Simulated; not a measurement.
# SrAu5, a composed functional: a self-consistent calculation at fixed positions

Program: an electronic-structure code (development build), plane waves with its own PAW datasets. The cell is strained, with displaced atoms. It was generated, and needn't be a real material.

## Input

Lengths are in Å, energies in eV and positions fractional. Keys for the starting density, mixing and convergence are left out.

```yaml
crystal:
  lattice:
    - [2.794942, 4.811699, -0.003096]
    - [-2.790583, 4.809183, -0.046501]
    - [0.035606, -0.02349, 4.56649]
  atoms:
    - { symbol: Sr, position: [0.985025, 0.993961, 0.007063] }
    - { symbol: Au, position: [0.335922, 0.324916, 0.99308] }
    - { symbol: Au, position: [0.657998, 0.6575, 0.006608] }
    - { symbol: Au, position: [0.509866, 0.490496, 0.496266] }
    - { symbol: Au, position: [0.525175, 0.991745, 0.481123] }
    - { symbol: Au, position: [0.99429, 0.497846, 0.508153] }
kpoints:
  mp_grid: { grid: [2, 2, 3], shift: [0, 0, 0] }
magnetization:
  spin_polarized: false
scf:
  occupations: { method: fermi_dirac }
hamiltonian:
  pseudopotentials: { kind: paw }
  xc: { preset: r2scan0, exx: 0.318 }
basis:
  ecutwfc: 500
```

## Result

The hybrid ran on the mesh above. Its free energy and density were then corrected to a 4×4×4 mesh, by adding the change that an r2SCAN run showed between the two meshes.

- Free energy: -69355.7549 eV per cell, -11559.2925 eV per atom (its zero depends on the PAW datasets)
- Valence electrons: 105
- k-points at the start of the run: 8
- Spin: not polarised

Electrons near each atom are the smooth valence density's integral over a sphere (radii in Å: Sr 1.40, Au 1.40). The spheres may overlap, only waves up to 11 Å⁻¹ are summed, and the values aren't ionic charges.

| Atom | Electrons |
|---|---|
| Sr 1 | 7.98 |
| Au 2 | 17.98 |
| Au 3 | 18.02 |
| Au 4 | 18.00 |
| Au 5 | 17.99 |
| Au 6 | 17.97 |

Long-wave Fourier components of the smooth valence density, as the integral over the cell of the density times exp(-iG·r), in electrons:

| h k l | d, Å | Re | Im |
|---|---|---|---|
| 1 0 0 | 4.832 | -25.1 | 4.35 |
| 0 1 0 | 4.828 | -24.4 | -0.95 |
| 1 1 0 | 4.810 | -23.2 | 0.71 |
| 0 0 1 | 4.566 | -8.37 | -1.65 |
| 0 1 -1 | 3.349 | 4.16 | 1.85 |
| 1 0 1 | 3.333 | 5.26 | -0.81 |
| 1 1 -1 | 3.329 | 6.50 | -1.16 |
| 1 0 -1 | 3.305 | 2.88 | -5.26 |
| 1 1 1 | 3.295 | 4.99 | -0.67 |
| 0 1 1 | 3.287 | 6.11 | -2.28 |
| 1 -1 0 | 2.792 | 15.3 | 0.18 |
| 2 1 0 | 2.782 | 14.5 | -0.10 |
| 1 2 0 | 2.780 | 14.8 | 4.19 |
| 2 0 0 | 2.416 | 22.5 | -3.09 |

This state isn't known to be the ground state.
